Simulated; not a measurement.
# Zn2P2Ca, PBE: a self-consistent calculation at fixed positions

Program: an electronic-structure code (development build), plane waves with its own PAW datasets. The cell is strained, with displaced atoms. It was generated, and needn't be a real material.

## Input

Lengths are in Å, energies in eV and positions fractional. Keys for the starting density, mixing and convergence are left out.

```yaml
crystal:
  lattice:
    - [2.066048, 3.614889, 0.021921]
    - [-1.950421, 3.548132, -0.03009]
    - [0.08805, -0.007985, 6.781166]
  atoms:
    - { symbol: Zn, position: [0.283498, 0.323138, 0.62851] }
    - { symbol: Zn, position: [0.640478, 0.664088, 0.378648] }
    - { symbol: P, position: [0.340537, 0.34961, 0.230358] }
    - { symbol: P, position: [0.623405, 0.740391, 0.73592] }
    - { symbol: Ca, position: [0.979322, 0.997564, 0.989763] }
kpoints:
  mp_grid: { grid: [5, 5, 3], shift: [0.0, 0.0, 0.0] }
magnetization:
  spin_polarized: false
scf:
  occupations: { method: fermi_dirac, width: 0.0242 }
  lower_state_search: "off"
hamiltonian:
  pseudopotentials: { kind: paw }
  xc: pbe
basis:
  ecutwfc: 420
```

## Result

- Free energy: -9969.2304 eV per cell, -1993.8461 eV per atom (its zero depends on the PAW datasets)
- Energy extrapolated to zero smearing: -9969.2304 eV per cell
- Valence electrons: 44
- k-points at the start of the run: 38
- Spin: not polarised

Electrons near each atom are the smooth valence density's integral over a sphere (radii in Å: Zn 1.40, P 1.39, Ca 1.40). The spheres may overlap, only waves up to 11 Å⁻¹ are summed, and the values aren't ionic charges.

| Atom | Electrons |
|---|---|
| Zn 1 | 11.39 |
| Zn 2 | 11.26 |
| P 3 | 4.55 |
| P 4 | 4.76 |
| Ca 5 | 8.52 |

Long-wave Fourier components of the smooth valence density, as its integral over the cell times exp(-iG·r), in electrons:

| h k l | d, Å | Re | Im |
|---|---|---|---|
| 0 0 1 | 6.779 | -6.81 | 0.87 |
| 1 1 0 | 3.580 | -6.51 | -1.52 |
| 1 0 0 | 3.551 | -4.56 | -1.39 |
| 0 1 0 | 3.453 | -3.90 | 0.25 |
| 0 0 2 | 3.390 | 1.58 | -0.18 |
| 1 0 1 | 3.174 | 18.6 | 3.90 |
| 1 1 -1 | 3.170 | 18.7 | 6.56 |
| 1 1 1 | 3.162 | 6.45 | 0.30 |
| 1 0 -1 | 3.118 | 3.32 | -1.06 |
| 0 1 -1 | 3.107 | 4.35 | -2.00 |
| 0 1 1 | 3.048 | 18.4 | 1.38 |
| 1 0 2 | 2.479 | -7.49 | -0.99 |
| 1 1 -2 | 2.465 | -5.90 | -4.20 |
| 1 1 2 | 2.458 | 17.4 | 4.14 |

This state isn't known to be the ground state.
